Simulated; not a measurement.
# Y4Lu2Ge4C2, a composed functional: a self-consistent calculation at fixed positions

Program: an electronic-structure code (development build), plane waves with its own PAW datasets. The cell is a known structure type with other elements put in, at an estimated volume, with no exact symmetry. It was generated, and needn't be a real material.

## Input

Lengths are in Å, energies in eV and positions fractional. Keys for the starting density, mixing and convergence are left out.

```yaml
crystal:
  lattice:
    - [7.21831984, 0.00394164, -0.14321807]
    - [0.00394164, 7.2960531, -0.09228951]
    - [-0.08643891, -0.05570147, 4.37238017]
  atoms:
    - { symbol: "Y", position: [0.161704, 0.664545, 0.493457] }
    - { symbol: "Y", position: [0.310526, 0.180197, 0.497397] }
    - { symbol: "Y", position: [0.822713, 0.319409, 0.524948] }
    - { symbol: "Y", position: [0.646529, 0.833072, 0.474714] }
    - { symbol: Lu, position: [0.013577, 0.000359, 0.032931] }
    - { symbol: Lu, position: [0.520491, 0.501083, 0.019497] }
    - { symbol: Ge, position: [0.624371, 0.108364, 0.001766] }
    - { symbol: Ge, position: [0.874825, 0.598331, 0.981882] }
    - { symbol: Ge, position: [0.358425, 0.856402, 0.997975] }
    - { symbol: Ge, position: [0.139891, 0.374073, 0.989857] }
    - { symbol: C, position: [0.016664, 0.011101, 0.508062] }
    - { symbol: C, position: [0.507805, 0.514766, 0.486854] }
kpoints:
  mp_grid: { grid: [3, 3, 4], shift: [0.0, 0.0, 0.0] }
magnetization:
  spin_polarized: false
scf:
  occupations: { method: fermi_dirac }
  lower_state_search: "off"
hamiltonian:
  pseudopotentials: { kind: paw }
  xc: { exchange: { b88: 0.85, pbe: 0.15 }, correlation: lyp }
basis:
  ecutwfc: 420
```

## Result

- Free energy: -62661.4135 eV per cell, -5221.7845 eV per atom (its zero depends on the PAW datasets)
- Energy extrapolated to zero smearing: -62661.3253 eV per cell
- Valence electrons: 158
- k-points at the start of the run: 19
- Spin: not polarised

Electrons near each atom are the smooth valence density's integral over a sphere (radii in Å: Y 1.40, Lu 1.40, Ge 1.40, C 1.06). The spheres may overlap, only waves up to 11 Å⁻¹ are summed, and the values aren't ionic charges.

| Atom | Electrons |
|---|---|
| Y 1 | 8.93 |
| Y 2 | 8.97 |
| Y 3 | 8.94 |
| Y 4 | 8.93 |
| Lu 5 | 23.34 |
| Lu 6 | 23.37 |
| Ge 7 | 13.14 |
| Ge 8 | 13.23 |
| Ge 9 | 13.22 |
| Ge 10 | 13.24 |
| C 11 | 3.77 |
| C 12 | 3.76 |

Long-wave Fourier components of the smooth valence density, as its integral over the cell times exp(-iG·r), in electrons:

| h k l | d, Å | Re | Im |
|---|---|---|---|
| 0 1 0 | 7.294 | -1.68 | -0.31 |
| 1 0 0 | 7.214 | 0.06 | -1.78 |
| 1 1 0 | 5.130 | 19.6 | -7.30 |
| 1 -1 0 | 5.128 | 17.2 | -1.31 |
| 0 0 1 | 4.369 | 50.5 | -5.21 |
| 1 0 -1 | 3.804 | 0.43 | -0.92 |
| 0 1 -1 | 3.791 | -3.14 | 4.46 |
| 0 1 1 | 3.707 | 0.13 | -2.75 |
| 1 0 1 | 3.673 | -0.74 | 1.31 |
| 0 2 0 | 3.647 | 32.7 | -0.88 |
| 2 0 0 | 3.607 | 25.7 | -11.5 |
| 1 1 -1 | 3.404 | 16.0 | 2.97 |
| 1 -1 -1 | 3.343 | 13.7 | 3.85 |
| 1 -1 1 | 3.309 | 15.1 | -10.8 |

This state isn't known to be the ground state.
